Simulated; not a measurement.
# Fe2MoCl6, BLYP: a self-consistent calculation at fixed positions

Program: an electronic-structure code (development build), plane waves with its own PAW datasets. The cell is a known structure type with other elements put in, at an estimated volume. It was generated, and needn't be a real material.

## Input

Lengths are in Å, energies in eV and positions fractional. Keys for the starting density, mixing and convergence are left out.

```yaml
crystal:
  lattice:
    - [0.0, 4.61786, 4.61786]
    - [4.61786, 0.0, 4.61786]
    - [4.61786, 4.61786, 0.0]
  atoms:
    - { symbol: Fe, position: [0.25, 0.25, 0.25] }
    - { symbol: Fe, position: [0.75, 0.75, 0.75] }
    - { symbol: Mo, position: [0.0, 0.0, 0.0] }
    - { symbol: Cl, position: [0.2306, 0.7694, 0.2306] }
    - { symbol: Cl, position: [0.2306, 0.7694, 0.7694] }
    - { symbol: Cl, position: [0.7694, 0.2306, 0.7694] }
    - { symbol: Cl, position: [0.7694, 0.2306, 0.2306] }
    - { symbol: Cl, position: [0.2306, 0.2306, 0.7694] }
    - { symbol: Cl, position: [0.7694, 0.7694, 0.2306] }
kpoints:
  mp_grid: { grid: [4, 4, 4], shift: [0.0, 0.0, 0.0] }
magnetization:
  spin_polarized: false
scf:
  occupations: { method: tetrahedron }
  lower_state_search: "off"
hamiltonian:
  pseudopotentials: { kind: paw }
  xc: blyp
basis:
  ecutwfc: 420
```

## Result

- Free energy: -20445.5375 eV per cell, -2271.7264 eV per atom (its zero depends on the PAW datasets)
- Valence electrons: 88
- k-points at the start of the run: 8
- Spin: not polarised

Electrons near each atom are the smooth valence density's integral over a sphere (radii in Å: Fe 1.40, Mo 1.40, Cl 1.28). The spheres may overlap, only waves up to 11 Å⁻¹ are summed, and the values aren't ionic charges.

| Atom | Electrons |
|---|---|
| Fe 1 | 14.74 |
| Fe 2 | 14.74 |
| Mo 3 | 14.06 |
| Cl 4 | 6.41 |
| Cl 5 | 6.41 |
| Cl 6 | 6.41 |
| Cl 7 | 6.41 |
| Cl 8 | 6.41 |
| Cl 9 | 6.41 |

Long-wave Fourier components of the smooth valence density, as its integral over the cell times exp(-iG·r), in electrons:

| h k l | d, Å | Re | Im |
|---|---|---|---|
| 0 0 1 | 5.332 | 15.3 | 0.00 |
| 0 1 0 | 5.332 | 15.3 | 0.00 |
| 1 0 0 | 5.332 | 15.3 | 0.00 |
| 1 1 1 | 5.332 | 15.3 | 0.00 |
| 0 1 1 | 4.618 | -5.74 | 0.00 |
| 1 0 1 | 4.618 | -5.74 | 0.00 |
| 1 1 0 | 4.618 | -5.74 | 0.00 |
| 1 2 1 | 3.265 | 24.8 | 0.00 |
| 2 1 1 | 3.265 | 24.8 | 0.00 |
| 0 1 -1 | 3.265 | 24.8 | 0.00 |
| 1 0 -1 | 3.265 | 24.8 | 0.00 |
| 1 1 2 | 3.265 | 24.8 | 0.00 |
| 1 -1 0 | 3.265 | 24.8 | 0.00 |
| 0 1 2 | 2.785 | 6.40 | 0.00 |

This state isn't known to be the ground state.
